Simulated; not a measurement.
# EuF3Rb, PBE +U with spin-orbit coupling: a self-consistent calculation at fixed positions

Program: an electronic-structure code (development build), plane waves with its own PAW datasets. The cell is a known structure type with other elements put in, at an estimated volume, with no exact symmetry. It was generated, and needn't be a real material.

## Input

Lengths are in Å, energies in eV and positions fractional. Keys for the starting density, mixing and convergence are left out.

```yaml
crystal:
  lattice:
    - [5.06432762, 0.0, 0.0]
    - [0.0, 5.06432762, 0.0]
    - [0.0, 0.0, 5.06432762]
  atoms:
    - { symbol: Eu, position: [0.011924823, 0.991232253, 0.992974791] }
    - { symbol: F, position: [0.512173182, 0.003406122, 0.991790301] }
    - { symbol: F, position: [0.010296277, 0.49421106, 0.995860391] }
    - { symbol: F, position: [0.009729708, 0.01706703, 0.50091208] }
    - { symbol: Rb, position: [0.493945115, 0.512483369, 0.486299165] }
kpoints:
  mp_grid: { grid: [4, 4, 4], shift: [0.5, 0.5, 0.5] }
magnetization:
  noncollinear: true
  spin_orbit: true
scf:
  occupations: { method: fermi_dirac }
hamiltonian:
  pseudopotentials: { kind: paw_fr }
  xc: pbe
  hubbard:
    projectors: all-electron-ortho-atomic
    sites: [{ species: Eu, l: f, u_eff: 2.86 }]
basis:
  ecutwfc: 420
```

## Result

- Free energy: -14469.6697 eV per cell, -2893.9339 eV per atom (its zero depends on the PAW datasets)
- Energy extrapolated to zero smearing: -14469.5981 eV per cell
- Valence electrons: 47
- k-points at the start of the run: 32
- Spin: spinor wavefunctions, with every site's spin moment under 0.01 μB

Electrons near each atom are the smooth valence density's integral over a sphere (radii in Å: Eu 1.40, F 0.96, Rb 1.40). The spheres may overlap, only waves up to 11 Å⁻¹ are summed, and the values aren't ionic charges.

| Atom | Electrons |
|---|---|
| Eu 1 | 14.63 |
| F 2 | 6.66 |
| F 3 | 6.66 |
| F 4 | 6.66 |
| Rb 5 | 7.42 |

Eigenvalues of the Hubbard occupation matrices (spin and orbital together):

- Eu 1 4f: 0.00 0.00 0.01 0.01 0.01 0.01 0.36 0.36 1.00 1.00 1.00 1.00 1.00 1.00

Long-wave Fourier components of the smooth valence density, as its integral over the cell times exp(-iG·r), in electrons:

| h k l | d, Å | Re | Im |
|---|---|---|---|
| 0 0 1 | 5.064 | 13.4 | 0.58 |
| 0 1 0 | 5.064 | 13.4 | 0.14 |
| 1 0 0 | 5.064 | 13.4 | -1.57 |
| 0 1 1 | 3.581 | 10.1 | 1.63 |
| 0 1 -1 | 3.581 | 10.1 | -0.59 |
| 1 0 1 | 3.581 | 10.1 | 0.60 |
| 1 0 -1 | 3.581 | 10.1 | -1.00 |
| 1 1 0 | 3.581 | 10.0 | -0.67 |
| 1 -1 0 | 3.581 | 10.0 | 0.37 |
| 1 1 1 | 2.924 | -10.8 | 1.26 |
| 1 1 -1 | 2.924 | -10.7 | 1.90 |
| 1 -1 1 | 2.924 | -10.8 | -1.43 |
| 1 -1 -1 | 2.924 | -11.0 | -0.79 |
| 0 0 2 | 2.532 | 26.3 | 1.99 |

A later search on this cell and these settings reached a state 1334 meV per atom lower, so the state above isn't the ground state.
